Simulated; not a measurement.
# SnB2O6Zn, PBE: a self-consistent calculation at fixed positions

Program: an electronic-structure code (development build), plane waves with its own PAW datasets. The cell is a known structure type with other elements put in, then strained and with its atoms displaced. It was generated, and needn't be a real material.

## Input

Lengths are in Å, energies in eV and positions fractional. Keys for the starting density, mixing and convergence are left out.

```yaml
crystal:
  lattice:
    - [2.363418, 4.073622, -0.010432]
    - [-2.338462, 4.059213, -0.002138]
    - [-2.355549, 1.340592, 4.999436]
  atoms:
    - { symbol: Sn, position: [0.515766, 0.965416, 0.506013] }
    - { symbol: B, position: [0.276142, 0.41141, 0.827892] }
    - { symbol: B, position: [0.746211, 0.547209, 0.183201] }
    - { symbol: O, position: [0.481948, 0.3115, 0.677852] }
    - { symbol: O, position: [0.215655, 0.819508, 0.70183] }
    - { symbol: O, position: [0.971407, 0.51806, 0.716332] }
    - { symbol: O, position: [0.507208, 0.73188, 0.292407] }
    - { symbol: O, position: [0.771437, 0.209904, 0.269307] }
    - { symbol: O, position: [0.041807, 0.467588, 0.275215] }
    - { symbol: Zn, position: [0.983782, 0.004809, 0.017677] }
kpoints:
  mp_grid: { grid: [5, 5, 4], shift: [0.5, 0.0, 0.0] }
magnetization:
  spin_polarized: false
scf:
  occupations: { method: fermi_dirac }
  lower_state_search: "off"
hamiltonian:
  pseudopotentials: { kind: paw }
  xc: pbe
basis:
  ecutwfc: 420
```

## Result

- Free energy: -13057.0060 eV per cell, -1305.7006 eV per atom (its zero depends on the PAW datasets)
- Energy extrapolated to zero smearing: -13057.0060 eV per cell
- Valence electrons: 68
- k-points at the start of the run: 51
- Spin: not polarised

Electrons near each atom are the smooth valence density's integral over a sphere (radii in Å: Sn 1.40, B 1.15, O 0.95, Zn 1.40). The spheres may overlap, only waves up to 11 Å⁻¹ are summed, and the values aren't ionic charges.

| Atom | Electrons |
|---|---|
| Sn 1 | 12.78 |
| B 2 | 5.11 |
| B 3 | 5.72 |
| O 4 | 5.87 |
| O 5 | 5.73 |
| O 6 | 5.98 |
| O 7 | 5.92 |
| O 8 | 5.87 |
| O 9 | 5.97 |
| Zn 10 | 11.15 |

Long-wave Fourier components of the smooth valence density, as its integral over the cell times exp(-iG·r), in electrons:

| h k l | d, Å | Re | Im |
|---|---|---|---|
| 0 0 1 | 4.997 | -7.18 | -1.37 |
| 1 0 0 | 3.933 | 1.11 | 1.24 |
| 1 1 0 | 3.928 | 0.43 | -1.30 |
| 0 1 1 | 3.920 | 0.05 | -3.41 |
| 1 0 -1 | 3.591 | 8.44 | 1.79 |
| 1 1 1 | 3.570 | 7.61 | 0.47 |
| 0 1 0 | 3.568 | 6.50 | 0.91 |
| 1 1 -1 | 2.760 | 21.9 | 1.76 |
| 0 1 2 | 2.756 | 22.1 | -0.14 |
| 1 0 1 | 2.754 | 25.2 | 0.26 |
| 0 0 2 | 2.499 | -7.31 | -4.92 |
| 1 0 -2 | 2.422 | -0.31 | 2.04 |
| 0 1 -1 | 2.410 | 2.59 | -1.00 |
| 1 1 2 | 2.410 | 3.59 | -1.54 |

This state isn't known to be the ground state.
